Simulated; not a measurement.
# B6C4Pb2, r2SCAN: a self-consistent calculation at fixed positions

Program: an electronic-structure code (development build), plane waves with its own PAW datasets. The cell is a known structure type with other elements put in, at an estimated volume. It was generated, and needn't be a real material.

## Input

Lengths are in Å, energies in eV and positions fractional. Keys for the starting density, mixing and convergence are left out.

```yaml
crystal:
  lattice:
    - [1.484133, 2.570594, 0.0]
    - [-1.484133, 2.570594, 0.0]
    - [0.0, 0.0, 18.097537]
  atoms:
    - { symbol: B, position: [0.0, 0.0, 0.0] }
    - { symbol: B, position: [0.0, 0.0, 0.5] }
    - { symbol: C, position: [0.3333, 0.3334, 0.5701] }
    - { symbol: C, position: [0.6666, 0.6667, 0.0701] }
    - { symbol: C, position: [0.3333, 0.3334, 0.9299] }
    - { symbol: C, position: [0.6667, 0.6667, 0.4299] }
    - { symbol: B, position: [0.3333, 0.3334, 0.129] }
    - { symbol: B, position: [0.6666, 0.6667, 0.629] }
    - { symbol: B, position: [0.3333, 0.3334, 0.371] }
    - { symbol: B, position: [0.6667, 0.6667, 0.871] }
    - { symbol: Pb, position: [0.0, 0.0, 0.25] }
    - { symbol: Pb, position: [0.0, 0.0, 0.75] }
kpoints:
  mp_grid: { grid: [7, 7, 1], shift: [0.0, 0.0, 0.0] }
magnetization:
  spin_polarized: false
scf:
  occupations: { method: fermi_dirac, width: 0.0607 }
  lower_state_search: "off"
hamiltonian:
  pseudopotentials: { kind: paw }
  xc: r2scan
basis:
  ecutwfc: 500
```

## Result

- Free energy: -25762.6947 eV per cell, -2146.8912 eV per atom (its zero depends on the PAW datasets)
- Energy extrapolated to zero smearing: -25762.6642 eV per cell
- Valence electrons: 62
- k-points at the start of the run: 16
- Spin: not polarised

Electrons near each atom are the smooth valence density's integral over a sphere (radii in Å: B 1.15, C 1.06, Pb 1.40). The spheres may overlap, only waves up to 11 Å⁻¹ are summed, and the values aren't ionic charges.

| Atom | Electrons |
|---|---|
| B 1 | 2.21 |
| B 2 | 2.21 |
| C 3 | 3.48 |
| C 4 | 3.48 |
| C 5 | 3.48 |
| C 6 | 3.48 |
| B 7 | 2.38 |
| B 8 | 2.38 |
| B 9 | 2.38 |
| B 10 | 2.38 |
| Pb 11 | 12.24 |
| Pb 12 | 12.24 |

Long-wave Fourier components of the smooth valence density, as its integral over the cell times exp(-iG·r), in electrons:

| h k l | d, Å | Re | Im |
|---|---|---|---|
| 0 0 2 | 9.049 | -11.3 | 0.00 |
| 0 0 4 | 4.524 | 14.0 | 0.00 |
| 0 0 6 | 3.016 | -19.9 | 0.00 |
| 1 0 0 | 2.571 | 8.57 | 0.00 |
| 1 1 0 | 2.571 | 8.57 | 0.00 |
| 0 1 0 | 2.571 | 8.57 | 0.00 |
| 1 0 1 | 2.545 | 0.45 | 0.00 |
| 1 0 -1 | 2.545 | -0.45 | 0.00 |
| 1 1 1 | 2.545 | -0.45 | 0.00 |
| 1 1 -1 | 2.545 | 0.45 | 0.00 |
| 0 1 1 | 2.545 | 0.45 | 0.00 |
| 0 1 -1 | 2.545 | -0.45 | 0.00 |
| 1 0 2 | 2.473 | -12.5 | 0.00 |
| 1 0 -2 | 2.473 | -12.5 | 0.00 |

This state isn't known to be the ground state.
